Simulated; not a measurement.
# Zr3Ag, PBE: a self-consistent calculation at fixed positions

Program: an electronic-structure code (development build), plane waves with its own PAW datasets. The cell is a known structure type with other elements put in, then strained and with its atoms displaced. It was generated, and needn't be a real material.

## Input

Lengths are in Å, energies in eV and positions fractional. Keys for the starting density, mixing and convergence are left out.

```yaml
crystal:
  lattice:
    - [4.412533, -0.105999, 0.005233]
    - [-0.105999, 4.327761, 0.041795]
    - [0.004937, 0.039429, 4.156233]
  atoms:
    - { symbol: Zr, position: [0.024843, 0.506201, 0.508438] }
    - { symbol: Zr, position: [0.443876, 0.975573, 0.526057] }
    - { symbol: Ag, position: [0.014801, 0.010777, 0.005014] }
    - { symbol: Zr, position: [0.490684, 0.469562, 0.015151] }
kpoints:
  mp_grid: { grid: [4, 4, 4], shift: [0.5, 0.5, 0.5] }
magnetization:
  spin_polarized: false
scf:
  occupations: { method: fermi_dirac, width: 0.0179 }
  lower_state_search: "off"
hamiltonian:
  pseudopotentials: { kind: paw }
  xc: pbe
basis:
  ecutwfc: 420
```

## Result

- Free energy: -20141.2508 eV per cell, -5035.3127 eV per atom (its zero depends on the PAW datasets)
- Energy extrapolated to zero smearing: -20141.2479 eV per cell
- Valence electrons: 55
- k-points at the start of the run: 32
- Spin: not polarised

Electrons near each atom are the smooth valence density's integral over a sphere (radii in Å: Zr 1.40, Ag 1.40). The spheres may overlap, only waves up to 11 Å⁻¹ are summed, and the values aren't ionic charges.

| Atom | Electrons |
|---|---|
| Zr 1 | 10.25 |
| Zr 2 | 10.29 |
| Ag 3 | 18.34 |
| Zr 4 | 10.24 |

Long-wave Fourier components of the smooth valence density, as its integral over the cell times exp(-iG·r), in electrons:

| h k l | d, Å | Re | Im |
|---|---|---|---|
| 1 0 0 | 4.409 | 7.47 | -6.22 |
| 0 1 0 | 4.323 | 7.12 | -1.03 |
| 0 0 1 | 4.156 | 7.16 | 0.51 |
| 1 -1 0 | 3.164 | 6.91 | -1.63 |
| 1 0 1 | 3.029 | 6.69 | 1.02 |
| 0 1 1 | 3.025 | 6.67 | -2.32 |
| 1 0 -1 | 3.019 | 6.05 | 1.88 |
| 1 1 0 | 3.014 | 7.26 | -2.27 |
| 0 1 -1 | 2.968 | 7.21 | -3.83 |
| 1 -1 -1 | 2.532 | 24.8 | 1.25 |
| 1 -1 1 | 2.503 | 24.5 | -2.30 |
| 1 1 1 | 2.458 | 23.5 | -0.93 |
| 1 1 -1 | 2.422 | 22.3 | 2.24 |
| 2 0 0 | 2.204 | 19.5 | 0.12 |

This state isn't known to be the ground state.
